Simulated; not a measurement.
# Sn2PrNi2, r2SCAN: a self-consistent calculation at fixed positions

Program: an electronic-structure code (development build), plane waves with its own PAW datasets. The cell is strained, with displaced atoms. It was generated, and needn't be a real material.

## Input

Lengths are in Å, energies in eV and positions fractional. Keys for the starting density, mixing and convergence are left out.

```yaml
crystal:
  lattice:
    - [0.047936, 4.343043, 0.059197]
    - [4.314708, 0.047936, -0.0373]
    - [2.223978, 2.127792, -4.889628]
  atoms:
    - { symbol: Sn, position: [0.377999, 0.454311, 0.20085] }
    - { symbol: Sn, position: [0.650521, 0.659437, 0.680778] }
    - { symbol: Pr, position: [0.002889, 0.991693, 0.000218] }
    - { symbol: Ni, position: [0.745816, 0.227484, 0.469052] }
    - { symbol: Ni, position: [0.271025, 0.768903, 0.512095] }
kpoints:
  mp_grid: { grid: [5, 5, 4], shift: [0.5, 0.0, 0.5] }
magnetization:
  spin_polarized: false
scf:
  occupations: { method: fermi_dirac }
  lower_state_search: standard
hamiltonian:
  pseudopotentials: { kind: paw }
  xc: r2scan
basis:
  ecutwfc: 500
```

## Result

- Free energy: -30716.0134 eV per cell, -6143.2027 eV per atom (its zero depends on the PAW datasets)
- Energy extrapolated to zero smearing: -30715.8465 eV per cell
- Valence electrons: 77
- k-points at the start of the run: 50
- Spin: not polarised

Electrons near each atom are the smooth valence density's integral over a sphere (radii in Å: Sn 1.40, Pr 1.40, Ni 1.38). The spheres may overlap, only waves up to 11 Å⁻¹ are summed, and the values aren't ionic charges.

| Atom | Electrons |
|---|---|
| Sn 1 | 12.65 |
| Sn 2 | 12.95 |
| Pr 3 | 10.42 |
| Ni 4 | 17.96 |
| Ni 5 | 18.02 |

Long-wave Fourier components of the smooth valence density, as its integral over the cell times exp(-iG·r), in electrons:

| h k l | d, Å | Re | Im |
|---|---|---|---|
| 0 0 1 | 4.899 | -24.1 | -2.43 |
| 1 0 0 | 4.010 | -7.80 | 1.15 |
| 0 1 1 | 3.974 | -11.3 | -0.31 |
| 1 0 1 | 3.929 | 0.51 | -4.08 |
| 0 1 0 | 3.922 | -3.35 | 6.04 |
| 1 1 1 | 3.095 | -3.79 | -1.53 |
| 1 -1 0 | 3.026 | -6.36 | 5.66 |
| 1 0 -1 | 2.645 | 13.4 | -5.05 |
| 0 1 2 | 2.626 | 25.9 | 6.24 |
| 1 1 0 | 2.625 | 30.3 | -1.31 |
| 1 -1 -1 | 2.612 | 25.2 | -3.02 |
| 1 1 2 | 2.608 | 24.1 | 1.04 |
| 0 1 -1 | 2.582 | 11.3 | -5.88 |
| 1 0 2 | 2.576 | 3.99 | 5.74 |

This state isn't known to be the ground state.
